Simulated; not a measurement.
# Ba2F2Zn2Ge2, PBE: a self-consistent calculation at fixed positions

Program: an electronic-structure code (development build), plane waves with its own PAW datasets. The cell is a known structure type with other elements put in, then strained and with its atoms displaced. It was generated, and needn't be a real material.

## Input

Lengths are in Å, energies in eV and positions fractional. Keys for the starting density, mixing and convergence are left out.

```yaml
crystal:
  lattice:
    - [4.257334, 0.001715, 0.012743]
    - [0.001715, 4.135085, -0.027268]
    - [0.028075, -0.06008, 9.225903]
  atoms:
    - { symbol: Ba, position: [0.740573, 0.77379, 0.329335] }
    - { symbol: Ba, position: [0.234387, 0.261641, 0.652014] }
    - { symbol: F, position: [0.230194, 0.802451, 0.505503] }
    - { symbol: F, position: [0.759774, 0.286622, 0.526801] }
    - { symbol: Zn, position: [0.268005, 0.78815, 0.006111] }
    - { symbol: Zn, position: [0.763777, 0.287539, 0.004037] }
    - { symbol: Ge, position: [0.237506, 0.248782, 0.169642] }
    - { symbol: Ge, position: [0.712325, 0.704497, 0.827361] }
kpoints:
  mp_grid: { grid: [4, 4, 2], shift: [0.5, 0.0, 0.5] }
magnetization:
  spin_polarized: false
scf:
  occupations: { method: fermi_dirac }
  lower_state_search: "off"
hamiltonian:
  pseudopotentials: { kind: paw }
  xc: pbe
basis:
  ecutwfc: 420
```

## Result

- Free energy: -28750.1914 eV per cell, -3593.7739 eV per atom (its zero depends on the PAW datasets)
- Energy extrapolated to zero smearing: -28750.1447 eV per cell
- Valence electrons: 86
- k-points at the start of the run: 16
- Spin: not polarised

Electrons near each atom are the smooth valence density's integral over a sphere (radii in Å: Ba 1.40, F 0.96, Zn 1.40, Ge 1.40). The spheres may overlap, only waves up to 11 Å⁻¹ are summed, and the values aren't ionic charges.

| Atom | Electrons |
|---|---|
| Ba 1 | 7.40 |
| Ba 2 | 7.50 |
| F 3 | 6.74 |
| F 4 | 6.74 |
| Zn 5 | 11.30 |
| Zn 6 | 11.30 |
| Ge 7 | 13.02 |
| Ge 8 | 12.90 |

Long-wave Fourier components of the smooth valence density, as its integral over the cell times exp(-iG·r), in electrons:

| h k l | d, Å | Re | Im |
|---|---|---|---|
| 0 0 1 | 9.225 | 12.8 | 0.25 |
| 0 0 2 | 4.613 | 14.3 | -4.78 |
| 1 0 0 | 4.257 | -0.65 | -0.28 |
| 0 1 0 | 4.135 | -2.06 | -0.76 |
| 1 0 1 | 3.874 | -13.8 | -1.99 |
| 1 0 -1 | 3.857 | 9.22 | 2.54 |
| 0 1 -1 | 3.792 | 7.51 | 4.14 |
| 0 1 1 | 3.755 | -11.7 | -3.70 |
| 1 0 2 | 3.138 | -20.0 | -4.39 |
| 1 0 -2 | 3.119 | 23.3 | 2.10 |
| 0 1 -2 | 3.099 | 25.8 | 0.78 |
| 0 0 3 | 3.075 | -6.02 | 2.38 |
| 0 1 2 | 3.059 | -21.6 | -2.11 |
| 1 1 0 | 2.967 | 1.78 | -13.7 |

This state isn't known to be the ground state.
